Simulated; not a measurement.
# SHf, r2SCAN: a self-consistent calculation at fixed positions

Program: an electronic-structure code (development build), plane waves with its own PAW datasets. The cell is a known structure type with other elements put in, then strained and with its atoms displaced. It was generated, and needn't be a real material.

## Input

Lengths are in Å, energies in eV and positions fractional. Keys for the starting density, mixing and convergence are left out.

```yaml
crystal:
  lattice:
    - [-0.037132, 2.659895, 2.612331]
    - [2.662227, -0.020208, 2.595407]
    - [2.689631, 2.670376, -0.047613]
  atoms:
    - { symbol: S, position: [0.502727, 0.491938, 0.475097] }
    - { symbol: Hf, position: [0.003576, 0.989376, 0.001397] }
kpoints:
  mp_grid: { grid: [6, 6, 6], shift: [0.0, 0.0, 0.5] }
magnetization:
  spin_polarized: false
scf:
  occupations: { method: fermi_dirac, width: 0.012 }
  lower_state_search: "off"
hamiltonian:
  pseudopotentials: { kind: paw }
  xc: r2scan
basis:
  ecutwfc: 500
```

## Result

- Free energy: -16641.1826 eV per cell, -8320.5913 eV per atom (its zero depends on the PAW datasets)
- Energy extrapolated to zero smearing: -16641.1819 eV per cell
- Valence electrons: 32
- k-points at the start of the run: 108
- Spin: not polarised

Electrons near each atom are the smooth valence density's integral over a sphere (radii in Å: S 1.32, Hf 1.40). The spheres may overlap, only waves up to 11 Å⁻¹ are summed, and the values aren't ionic charges.

| Atom | Electrons |
|---|---|
| S 1 | 5.62 |
| Hf 2 | 23.94 |

Long-wave Fourier components of the smooth valence density, as the integral over the cell of the density times exp(-iG·r), in electrons:

| h k l | d, Å | Re | Im |
|---|---|---|---|
| 0 0 1 | 3.111 | 15.0 | -0.62 |
| 1 0 0 | 3.094 | 14.9 | -0.35 |
| 0 1 0 | 3.068 | 14.8 | 1.04 |
| 1 1 1 | 3.037 | 14.8 | 0.08 |
| 0 1 1 | 2.694 | 18.1 | 1.36 |
| 1 0 1 | 2.675 | 18.1 | -0.22 |
| 1 1 0 | 2.627 | 17.7 | 0.77 |
| 1 0 -1 | 1.904 | 12.1 | -0.27 |
| 1 -1 0 | 1.902 | 12.0 | -1.06 |
| 1 1 2 | 1.895 | 11.9 | 0.52 |
| 0 1 -1 | 1.885 | 11.9 | 0.78 |
| 2 1 1 | 1.863 | 11.7 | 0.24 |
| 1 2 1 | 1.858 | 11.5 | 1.26 |
| 0 1 2 | 1.631 | 9.03 | 0.42 |

This state isn't known to be the ground state.
